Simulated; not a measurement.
# RbHgF3, PBE: a self-consistent calculation at fixed positions

Program: an electronic-structure code (development build), plane waves with its own PAW datasets. The cell matches entry 1527534 of the Crystallography Open Database, at 0.976 times its volume per atom.

## Input

Lengths are in Å, energies in eV and positions fractional. Keys for the starting density, mixing and convergence are left out.

```yaml
crystal:
  lattice:
    - [4.434212, 0.0, 0.0]
    - [0.0, 4.434212, 0.0]
    - [0.0, 0.0, 4.434212]
  atoms:
    - { symbol: Rb, position: [0.0, 0.0, 0.0] }
    - { symbol: Hg, position: [0.5, 0.5, 0.5] }
    - { symbol: F, position: [0.0, 0.5, 0.5] }
    - { symbol: F, position: [0.5, 0.0, 0.5] }
    - { symbol: F, position: [0.5, 0.5, 0.0] }
kpoints:
  mp_grid: { grid: [4, 4, 4], shift: [0.0, 0.0, 0.0] }
magnetization:
  spin_polarized: false
scf:
  occupations: { method: fermi_dirac, width: 0.0554 }
  lower_state_search: "off"
hamiltonian:
  pseudopotentials: { kind: paw }
  xc: pbe
basis:
  ecutwfc: 420
```

## Result

- Free energy: -19507.1101 eV per cell, -3901.4220 eV per atom (its zero depends on the PAW datasets)
- Energy extrapolated to zero smearing: -19507.1098 eV per cell
- Valence electrons: 50
- k-points at the start of the run: 10
- Spin: not polarised

Electrons near each atom are the smooth valence density's integral over a sphere (radii in Å: Rb 1.40, Hg 1.40, F 0.96). The spheres may overlap, only waves up to 11 Å⁻¹ are summed, and the values aren't ionic charges.

| Atom | Electrons |
|---|---|
| Rb 1 | 7.45 |
| Hg 2 | 18.56 |
| F 3 | 6.69 |
| F 4 | 6.69 |
| F 5 | 6.69 |

Long-wave Fourier components of the smooth valence density, as its integral over the cell times exp(-iG·r), in electrons:

| h k l | d, Å | Re | Im |
|---|---|---|---|
| 0 0 1 | 4.434 | -16.1 | 0.00 |
| 0 1 0 | 4.434 | -16.1 | 0.00 |
| 1 0 0 | 4.434 | -16.1 | 0.00 |
| 0 1 1 | 3.135 | 11.7 | 0.00 |
| 0 1 -1 | 3.135 | 11.7 | 0.00 |
| 1 0 1 | 3.135 | 11.7 | 0.00 |
| 1 0 -1 | 3.135 | 11.7 | 0.00 |
| 1 1 0 | 3.135 | 11.7 | 0.00 |
| 1 -1 0 | 3.135 | 11.7 | 0.00 |
| 1 1 1 | 2.560 | 7.41 | 0.00 |
| 1 1 -1 | 2.560 | 7.41 | 0.00 |
| 1 -1 1 | 2.560 | 7.41 | 0.00 |
| 1 -1 -1 | 2.560 | 7.41 | 0.00 |
| 0 0 2 | 2.217 | 24.9 | 0.00 |

This state isn't known to be the ground state.
